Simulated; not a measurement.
# Ba2Ca2Co4O9, PBE +U: a self-consistent calculation at fixed positions

Program: an electronic-structure code (development build), plane waves with its own PAW datasets. The cell is a crystal's, with a point defect. It was generated, and needn't be a real material.

## Input

Lengths are in Å, energies in eV and positions fractional. Keys for the starting density, mixing and convergence are left out.

```yaml
crystal:
  lattice:
    - [7.786352, -0.073453, 0.047738]
    - [-0.036726, 3.966545, 0.007765]
    - [3.939184, -0.021759, 7.462717]
  atoms:
    - { symbol: Ba, position: [0.005451, 0.991258, 0.001158] }
    - { symbol: Ba, position: [0.495422, 0.001673, 0.005359] }
    - { symbol: Ca, position: [0.258449, 0.016929, 0.492386] }
    - { symbol: Ca, position: [0.744281, 0.996831, 0.50082] }
    - { symbol: Co, position: [0.124659, 0.502496, 0.250884], spin: 3.0 }
    - { symbol: Co, position: [0.620136, 0.499179, 0.249854], spin: -3.0 }
    - { symbol: Co, position: [0.374606, 0.498513, 0.741441], spin: -3.0 }
    - { symbol: Co, position: [0.872514, 0.50343, 0.738378], spin: 3.0 }
    - { symbol: O, position: [0.25517, 0.500489, 0.999565] }
    - { symbol: O, position: [0.754818, 0.487545, 0.005809] }
    - { symbol: O, position: [0.347755, 0.497894, 0.310482] }
    - { symbol: O, position: [0.8402, 0.479711, 0.312765] }
    - { symbol: O, position: [0.593563, 0.999609, 0.317504] }
    - { symbol: O, position: [0.153139, 0.500036, 0.691162] }
    - { symbol: O, position: [0.657912, 0.506187, 0.685787] }
    - { symbol: O, position: [0.409758, 0.001622, 0.681252] }
    - { symbol: O, position: [0.904817, 0.999441, 0.692217] }
kpoints:
  mp_grid: { grid: [3, 5, 3], shift: [0.5, 0.0, 0.5] }
magnetization:
  spin_polarized: true
scf:
  occupations: { method: fermi_dirac, width: 0.0109 }
hamiltonian:
  pseudopotentials: { kind: paw }
  xc: pbe
  hubbard:
    sites: [{ species: Co, l: d, u_eff: 1.19 }]
    projectors: all-electron-ortho-atomic
basis:
  ecutwfc: 420
```

## Result

- Free energy: -41148.2307 eV per cell, -2420.4842 eV per atom (its zero depends on the PAW datasets)
- Energy extrapolated to zero smearing: -41148.2301 eV per cell
- Valence electrons: 162
- k-points at the start of the run: 23
- Spin: collinear
- Total spin moment of the cell: about -0.9 μB

Electrons near each atom are the smooth valence density's integral over a sphere (radii in Å: Ba 1.40, Ca 1.40, Co 1.39, O 0.95). The spheres may overlap, only waves up to 11 Å⁻¹ are summed, and the values aren't ionic charges. The spin moments are the program's own, from other spheres that don't overlap.

| Atom | Electrons | Spin moment, μB |
|---|---|---|
| Ba 1 | 7.38 | 0.00 |
| Ba 2 | 7.39 | 0.00 |
| Ca 3 | 8.62 | 0.00 |
| Ca 4 | 8.64 | 0.00 |
| Co 5 | 16.67 | 2.02 |
| Co 6 | 17.09 | -2.38 |
| Co 7 | 16.90 | -2.11 |
| Co 8 | 16.89 | 2.01 |
| O 9 | 5.70 | 0.05 |
| O 10 | 5.68 | -0.20 |
| O 11 | 5.65 | 0.02 |
| O 12 | 5.61 | 0.08 |
| O 13 | 5.65 | -0.18 |
| O 14 | 5.63 | -0.03 |
| O 15 | 5.64 | 0.04 |
| O 16 | 5.64 | -0.09 |
| O 17 | 5.63 | 0.07 |

Long-wave Fourier components of the smooth valence density, as its integral over the cell times exp(-iG·r), in electrons:

| h k l | d, Å | Re | Im |
|---|---|---|---|
| 0 0 1 | 7.438 | -7.56 | 4.52 |
| 1 0 1 | 6.933 | 5.02 | 3.03 |
| 1 0 0 | 6.863 | -6.23 | 2.93 |
| 1 0 2 | 4.206 | 1.69 | -5.15 |
| 1 0 -1 | 4.159 | 0.64 | -6.54 |
| 0 1 0 | 3.966 | -46.9 | -0.98 |
| 2 0 1 | 3.892 | -36.5 | -2.20 |
| 0 0 2 | 3.719 | -46.2 | -6.95 |
| 0 1 1 | 3.506 | -11.3 | 4.90 |
| 0 1 -1 | 3.494 | -9.66 | -3.78 |
| 2 0 2 | 3.466 | -12.3 | -4.12 |
| 1 -1 1 | 3.465 | 4.14 | 3.28 |
| 1 -1 0 | 3.462 | -4.16 | 2.28 |
| 2 0 0 | 3.431 | -15.0 | 5.13 |

This state isn't known to be the ground state.
